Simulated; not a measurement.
# LiCs2F6Ni, r2SCAN: a self-consistent calculation at fixed positions

Program: an electronic-structure code (development build), plane waves with its own PAW datasets. The cell is a known structure type with other elements put in, then strained and with its atoms displaced. It was generated, and needn't be a real material.

## Input

Lengths are in Å, energies in eV and positions fractional. Keys for the starting density, mixing and convergence are left out.

```yaml
crystal:
  lattice:
    - [3.175324, 5.471156, 0.102261]
    - [-3.217532, 5.495525, 0.054629]
    - [0.038767, 0.073723, 5.092203]
  atoms:
    - { symbol: Li, position: [0.990569, 0.031372, 0.543772] }
    - { symbol: Cs, position: [0.352471, 0.352676, 0.285916] }
    - { symbol: Cs, position: [0.659084, 0.682186, 0.742501] }
    - { symbol: F, position: [0.048729, 0.185035, 0.779762] }
    - { symbol: F, position: [0.727377, 0.129424, 0.797069] }
    - { symbol: F, position: [0.119819, 0.743841, 0.696683] }
    - { symbol: F, position: [0.227189, 0.841655, 0.280736] }
    - { symbol: F, position: [0.865602, 0.827401, 0.204605] }
    - { symbol: F, position: [0.85974, 0.276093, 0.193413] }
    - { symbol: Ni, position: [0.966314, 0.029752, 0.974194], spin: 2.0 }
kpoints:
  mp_grid: { grid: [3, 3, 4], shift: [0.0, 0.0, 0.0] }
magnetization:
  spin_polarized: true
scf:
  occupations: { method: tetrahedron }
hamiltonian:
  pseudopotentials: { kind: paw }
  xc: r2scan
basis:
  ecutwfc: 500
```

## Result

- Free energy: -22287.3382 eV per cell, -2228.7338 eV per atom (its zero depends on the PAW datasets)
- Valence electrons: 81
- k-points at the start of the run: 19
- Spin: collinear
- Total spin moment of the cell: about 1.0 μB

Electrons near each atom are the smooth valence density's integral over a sphere (radii in Å: Li 1.40, Cs 1.40, F 0.96, Ni 1.38). The spheres may overlap, only waves up to 11 Å⁻¹ are summed, and the values aren't ionic charges. The spin moments are the program's own, from other spheres that don't overlap.

| Atom | Electrons | Spin moment, μB |
|---|---|---|
| Li 1 | 4.79 | 0.00 |
| Cs 2 | 6.69 | 0.00 |
| Cs 3 | 6.68 | 0.00 |
| F 4 | 6.87 | -0.01 |
| F 5 | 6.88 | 0.03 |
| F 6 | 6.73 | 0.06 |
| F 7 | 6.70 | 0.01 |
| F 8 | 6.67 | -0.04 |
| F 9 | 6.78 | 0.09 |
| Ni 10 | 19.76 | 0.77 |

Long-wave Fourier components of the smooth valence density, as its integral over the cell times exp(-iG·r), in electrons:

| h k l | d, Å | Re | Im |
|---|---|---|---|
| 0 1 0 | 5.541 | 24.4 | -1.90 |
| 1 0 0 | 5.503 | 30.8 | 7.23 |
| 1 1 0 | 5.481 | 30.6 | 2.91 |
| 0 0 1 | 5.090 | 15.5 | 3.19 |
| 1 0 1 | 3.789 | 9.66 | 14.2 |
| 1 1 1 | 3.785 | 15.7 | 1.74 |
| 0 1 1 | 3.751 | 15.9 | -2.96 |
| 0 1 -1 | 3.746 | 12.6 | -12.2 |
| 1 0 -1 | 3.686 | 18.8 | 6.55 |
| 1 1 -1 | 3.677 | 9.10 | -3.50 |
| 1 -1 0 | 3.196 | 12.4 | 7.53 |
| 1 2 0 | 3.183 | 12.3 | -2.44 |
| 2 1 0 | 3.162 | 19.9 | -3.50 |
| 0 2 0 | 2.771 | -8.12 | -3.45 |

This state isn't known to be the ground state.
